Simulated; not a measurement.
# Te5K2, a composed functional: a self-consistent calculation at fixed positions

Program: an electronic-structure code (development build), plane waves with its own PAW datasets. The system is an isolated atom, molecule or cluster in a periodic box.

## Input

Lengths are in Å, energies in eV and positions fractional. Keys for the starting density, mixing and convergence are left out.

```yaml
crystal:
  lattice:
    - [17.407101, 0.0, 0.0]
    - [0.0, 16.469483, 0.0]
    - [0.0, 0.0, 14.275334]
  atoms:
    - { symbol: Te, position: [0.643667021, 0.682842485, 0.468348402] }
    - { symbol: Te, position: [0.346960602, 0.684338139, 0.419677667] }
    - { symbol: K, position: [0.498699305, 0.527682426, 0.406420388] }
    - { symbol: K, position: [0.298659011, 0.471664371, 0.450433373] }
    - { symbol: Te, position: [0.435471938, 0.494302264, 0.635820247] }
    - { symbol: Te, position: [0.701340989, 0.483464719, 0.442209635] }
    - { symbol: Te, position: [0.438610258, 0.315661861, 0.364179753] }
kpoints:
  mp_grid: { grid: [1, 1, 1], shift: [0.0, 0.0, 0.0] }
magnetization:
  spin_polarized: false
scf:
  occupations: { method: fermi_dirac }
  lower_state_search: "off"
hamiltonian:
  pseudopotentials: { kind: paw }
  xc: { exchange: rpbe, correlation: lyp }
total_charge: 1
basis:
  ecutwfc: 420
```

## Result

- Free energy: -38003.3817 eV per cell, -5429.0545 eV per atom (its zero depends on the PAW datasets)
- Energy extrapolated to zero smearing: -38002.8713 eV per cell
- Valence electrons: 97
- k-points at the start of the run: 1
- Spin: not polarised

Electrons near each atom are the smooth valence density's integral over a sphere (radii in Å: Te 1.40, K 1.40). The spheres may overlap, only waves up to 11 Å⁻¹ are summed, and the values aren't ionic charges.

| Atom | Electrons |
|---|---|
| Te 1 | 13.77 |
| Te 2 | 13.84 |
| K 3 | 7.80 |
| K 4 | 7.78 |
| Te 5 | 13.85 |
| Te 6 | 13.78 |
| Te 7 | 13.84 |

Long-wave Fourier components of the smooth valence density, as its integral over the cell times exp(-iG·r), in electrons:

| h k l | d, Å | Re | Im |
|---|---|---|---|
| 1 0 0 | 17.407 | -63.4 | -5.90 |
| 0 1 0 | 16.470 | -66.7 | 12.1 |
| 0 0 1 | 14.275 | -78.5 | -23.2 |
| 1 1 0 | 11.963 | 37.7 | -1.87 |
| 1 -1 0 | 11.963 | 47.3 | 5.38 |
| 1 0 1 | 11.038 | 48.2 | 14.1 |
| 1 0 -1 | 11.038 | 49.7 | -12.1 |
| 0 1 1 | 10.787 | 53.1 | -5.01 |
| 0 1 -1 | 10.787 | 54.7 | -24.2 |
| 1 1 1 | 9.169 | -29.2 | 5.05 |
| 1 1 -1 | 9.169 | -27.8 | 10.4 |
| 1 -1 1 | 9.169 | -43.8 | -8.95 |
| 1 -1 -1 | 9.169 | -29.3 | -2.39 |
| 2 0 0 | 8.704 | 1.87 | 17.0 |

This state isn't known to be the ground state.
